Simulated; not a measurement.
# YAu3, a composed functional: a self-consistent calculation at fixed positions

Program: an electronic-structure code (development build), plane waves with its own PAW datasets. The cell is a known structure type with other elements put in, at an estimated volume, with no exact symmetry. It was generated, and needn't be a real material.

## Input

Lengths are in Å, energies in eV and positions fractional. Keys for the starting density, mixing and convergence are left out.

```yaml
crystal:
  lattice:
    - [4.46462205, 0.00117117, -0.03048344]
    - [0.00117117, 4.46636023, 0.01192944]
    - [-0.03048344, 0.01192944, 4.4332625]
  atoms:
    - { symbol: "Y", position: [0.944723, 0.990626, 0.990544] }
    - { symbol: Au, position: [0.007611, 0.508343, 0.467514] }
    - { symbol: Au, position: [0.524417, 0.025642, 0.460113] }
    - { symbol: Au, position: [0.463591, 0.491423, 0.002272] }
kpoints:
  mp_grid: { grid: [3, 3, 3], shift: [0, 0, 0] }
magnetization:
  spin_polarized: false
scf:
  occupations: { method: fermi_dirac }
hamiltonian:
  pseudopotentials: { kind: paw }
  xc:
    exchange: pbe
    correlation: pbe
    exx: [{ coeff: 0.173, omega: 0.503 }, { coeff: 0.073 }]
basis:
  ecutwfc: 420
```

## Result

The hybrid ran on the mesh above. Its free energy and density were then corrected to a 4×4×4 mesh, by adding the change that a PBE run showed between the two meshes.

- Free energy: -43303.5708 eV per cell, -10825.8927 eV per atom (its zero depends on the PAW datasets)
- Valence electrons: 68
- k-points at the start of the run: 14
- Spin: not polarised

Electrons near each atom are the smooth valence density's integral over a sphere (radii in Å: Y 1.40, Au 1.40). The spheres may overlap, only waves up to 11 Å⁻¹ are summed, and the values aren't ionic charges.

| Atom | Electrons |
|---|---|
| Y 1 | 8.74 |
| Au 2 | 17.79 |
| Au 3 | 17.81 |
| Au 4 | 17.79 |

Long-wave Fourier components of the smooth valence density, as its integral over the cell times exp(-iG·r), in electrons:

| h k l | d, Å | Re | Im |
|---|---|---|---|
| 0 1 0 | 4.466 | -7.96 | -1.99 |
| 1 0 0 | 4.464 | -7.69 | 0.73 |
| 0 0 1 | 4.433 | -7.02 | -6.60 |
| 1 0 -1 | 3.167 | -7.29 | -3.18 |
| 1 1 0 | 3.158 | -7.04 | 10.6 |
| 1 -1 0 | 3.156 | -7.19 | 3.58 |
| 0 1 1 | 3.155 | -6.88 | 0.86 |
| 0 1 -1 | 3.138 | -6.09 | 0.96 |
| 1 0 1 | 3.124 | -6.81 | -1.23 |
| 1 -1 -1 | 2.588 | 33.8 | -1.59 |
| 1 1 -1 | 2.579 | 31.7 | -4.02 |
| 1 1 1 | 2.565 | 33.3 | 4.99 |
| 1 -1 1 | 2.555 | 33.1 | 7.64 |
| 0 2 0 | 2.233 | 28.1 | -2.21 |

This state isn't known to be the ground state.
